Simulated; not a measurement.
# Pb, r2SCAN: a self-consistent calculation at fixed positions

Program: an electronic-structure code (development build), plane waves with its own PAW datasets. The system is an isolated atom, molecule or cluster in a periodic box.

## Input

Lengths are in Å, energies in eV and positions fractional. Keys for the starting density, mixing and convergence are left out.

```yaml
crystal:
  lattice:
    - [9.237617, 0.0, 0.0]
    - [0.0, 9.875238, 0.0]
    - [0.0, 0.0, 10.31864]
  atoms:
    - { symbol: Pb, position: [0.835619, 0.24568, 0.726523] }
kpoints:
  mp_grid: { grid: [1, 1, 1], shift: [0.0, 0.0, 0.0] }
magnetization:
  spin_polarized: false
scf:
  occupations: { method: fermi_dirac }
  lower_state_search: "off"
hamiltonian:
  pseudopotentials: { kind: paw }
  xc: r2scan
basis:
  ecutwfc: 500
```

## Result

- Free energy: -11917.3094 eV per cell, -11917.3094 eV per atom (its zero depends on the PAW datasets)
- Energy extrapolated to zero smearing: -11917.1185 eV per cell
- Valence electrons: 14
- k-points at the start of the run: 1
- Spin: not polarised

Electrons near each atom are the smooth valence density's integral over a sphere (radii in Å: Pb 1.40). The spheres may overlap, only waves up to 11 Å⁻¹ are summed, and the values aren't ionic charges.

| Atom | Electrons |
|---|---|
| Pb 1 | 11.84 |

Long-wave Fourier components of the smooth valence density, as its integral over the cell times exp(-iG·r), in electrons:

| h k l | d, Å | Re | Im |
|---|---|---|---|
| 0 0 1 | 10.319 | -1.92 | 12.9 |
| 0 1 0 | 9.875 | 0.35 | -13.0 |
| 1 0 0 | 9.238 | 6.60 | 11.1 |
| 0 1 1 | 7.135 | 12.0 | 2.12 |
| 0 1 -1 | 7.135 | -12.1 | 1.47 |
| 1 0 1 | 6.883 | -11.2 | 4.60 |
| 1 0 -1 | 6.883 | 9.36 | -7.65 |
| 1 1 0 | 6.746 | 10.5 | -5.88 |
| 1 -1 0 | 6.746 | -10.2 | 6.44 |
| 1 1 1 | 5.646 | 4.03 | 10.6 |
| 1 1 -1 | 5.646 | -6.93 | -8.96 |
| 1 -1 1 | 5.646 | -4.60 | -10.4 |
| 1 -1 -1 | 5.646 | 7.41 | 8.58 |
| 0 0 2 | 5.159 | -10.4 | -3.17 |

This state isn't known to be the ground state.
